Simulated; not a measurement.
# F4Ni2, PBE: a self-consistent calculation at fixed positions

Program: an electronic-structure code (development build), plane waves with its own PAW datasets. The cell is a known structure type with other elements put in, at an estimated volume. It was generated, and needn't be a real material.

## Input

Lengths are in Å, energies in eV and positions fractional. Keys for the starting density, mixing and convergence are left out.

```yaml
crystal:
  lattice:
    - [2.56390076, 2.56390076, 5.12780152]
    - [-2.56390076, 2.56390076, 0.0]
    - [2.56390076, 2.56390076, 0.0]
  atoms:
    - { symbol: F, position: [0.25, 0.0, 0.25] }
    - { symbol: F, position: [0.75, 0.5, 0.25] }
    - { symbol: F, position: [0.25, 0.5, 0.75] }
    - { symbol: F, position: [0.75, 0.0, 0.75] }
    - { symbol: Ni, position: [0.0, 0.0, 0.0] }
    - { symbol: Ni, position: [0.5, 0.5, 0.0] }
kpoints:
  mp_grid: { grid: [4, 5, 6], shift: [0.0, 0.5, 0.5] }
magnetization:
  spin_polarized: true
  magnetic_field: -47.27
scf:
  occupations: { method: fermi_dirac }
hamiltonian:
  pseudopotentials: { kind: paw }
  xc: pbe
basis:
  ecutwfc: 420
```

## Result

- Free energy: -14910.0714 eV per cell, -2485.0119 eV per atom (its zero depends on the PAW datasets)
- Energy extrapolated to zero smearing: -14909.9822 eV per cell
- Valence electrons: 64
- k-points at the start of the run: 36
- Spin: collinear
- Total spin moment of the cell: about -4.0 μB

Electrons near each atom are the smooth valence density's integral over a sphere (radii in Å: F 0.96, Ni 1.38). The spheres may overlap, only waves up to 11 Å⁻¹ are summed, and the values aren't ionic charges. The spin moments are the program's own, from other spheres that don't overlap.

| Atom | Electrons | Spin moment, μB |
|---|---|---|
| F 1 | 6.68 | -0.15 |
| F 2 | 6.68 | -0.15 |
| F 3 | 6.68 | -0.15 |
| F 4 | 6.68 | -0.15 |
| Ni 5 | 16.92 | -1.67 |
| Ni 6 | 16.92 | -1.67 |

Long-wave Fourier components of the smooth valence density, as its integral over the cell times exp(-iG·r), in electrons:

| h k l | d, Å | Re | Im |
|---|---|---|---|
| 0 0 1 | 2.961 | 26.7 | 0.00 |
| 1 1 0 | 2.961 | 26.7 | 0.00 |
| 1 -1 0 | 2.961 | 26.7 | 0.00 |
| 2 0 1 | 2.961 | 26.7 | 0.00 |
| 1 1 1 | 2.564 | 4.96 | 0.00 |
| 1 -1 1 | 2.564 | 4.96 | 0.00 |
| 2 0 0 | 2.564 | 4.96 | 0.00 |
| 0 2 0 | 1.813 | 33.4 | 0.00 |
| 1 1 -1 | 1.813 | 33.4 | 0.00 |
| 1 -1 -1 | 1.813 | 33.4 | 0.00 |
| 2 0 2 | 1.813 | 33.4 | 0.00 |
| 3 1 1 | 1.813 | 33.4 | 0.00 |
| 3 -1 1 | 1.813 | 33.4 | 0.00 |
| 0 2 1 | 1.546 | 16.4 | 0.00 |

This state isn't known to be the ground state.
